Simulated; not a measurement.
# Eu2Si4Al4, PBE: a self-consistent calculation at fixed positions

Program: an electronic-structure code (development build), plane waves with its own PAW datasets. The cell is strained, with displaced atoms. It was generated, and needn't be a real material.

## Input

Lengths are in Å, energies in eV and positions fractional. Keys for the starting density, mixing and convergence are left out.

```yaml
crystal:
  lattice:
    - [6.22177, 3.549866, -0.041668]
    - [-2.065646, 3.535528, 0.049637]
    - [-0.079262, 0.05375, 7.039719]
  atoms:
    - { symbol: Eu, position: [0.051295, 0.015085, 0.976319] }
    - { symbol: Eu, position: [0.510174, 0.464119, 0.026526] }
    - { symbol: Si, position: [0.197567, 0.437095, 0.256838] }
    - { symbol: Si, position: [0.702955, 0.996012, 0.288063] }
    - { symbol: Si, position: [0.357732, 0.89503, 0.771502] }
    - { symbol: Si, position: [0.856618, 0.536811, 0.734618] }
    - { symbol: Al, position: [0.120949, 0.487876, 0.636262] }
    - { symbol: Al, position: [0.647195, 0.030208, 0.652327] }
    - { symbol: Al, position: [0.33639, 0.018903, 0.388175] }
    - { symbol: Al, position: [0.857549, 0.470717, 0.373552] }
kpoints:
  mp_grid: { grid: [3, 5, 3], shift: [0.0, 0.5, 0.5] }
magnetization:
  spin_polarized: false
scf:
  occupations: { method: fermi_dirac }
  lower_state_search: "off"
hamiltonian:
  pseudopotentials: { kind: paw }
  xc: pbe
basis:
  ecutwfc: 420
```

## Result

- Free energy: -22213.6086 eV per cell, -2221.3609 eV per atom (its zero depends on the PAW datasets)
- Energy extrapolated to zero smearing: -22212.7680 eV per cell
- Valence electrons: 62
- k-points at the start of the run: 23
- Spin: not polarised

Electrons near each atom are the smooth valence density's integral over a sphere (radii in Å: Eu 1.40, Si 1.40, Al 1.40). The spheres may overlap, only waves up to 11 Å⁻¹ are summed, and the values aren't ionic charges.

| Atom | Electrons |
|---|---|
| Eu 1 | 14.84 |
| Eu 2 | 14.83 |
| Si 3 | 3.58 |
| Si 4 | 3.46 |
| Si 5 | 3.53 |
| Si 6 | 3.67 |
| Al 7 | 2.41 |
| Al 8 | 2.19 |
| Al 9 | 2.19 |
| Al 10 | 2.29 |

Long-wave Fourier components of the smooth valence density, as its integral over the cell times exp(-iG·r), in electrons:

| h k l | d, Å | Re | Im |
|---|---|---|---|
| 1 0 0 | 7.162 | -0.13 | -3.70 |
| 0 0 1 | 7.038 | 22.8 | 0.29 |
| 1 0 -1 | 5.049 | -1.69 | -8.20 |
| 1 0 1 | 4.991 | -0.65 | -0.27 |
| 0 1 0 | 4.094 | 0.00 | -3.58 |
| 2 0 0 | 3.581 | 15.6 | -6.78 |
| 0 1 1 | 3.576 | -2.04 | 0.11 |
| 1 -1 0 | 3.570 | 16.3 | -4.36 |
| 1 1 0 | 3.539 | 15.8 | -2.71 |
| 0 0 2 | 3.519 | 14.1 | 0.75 |
| 0 1 -1 | 3.502 | 2.60 | -6.07 |
| 1 -1 -1 | 3.219 | 17.9 | -3.24 |
| 2 0 -1 | 3.207 | 20.2 | -8.61 |
| 1 1 1 | 3.181 | 23.9 | -2.93 |

This state isn't known to be the ground state.
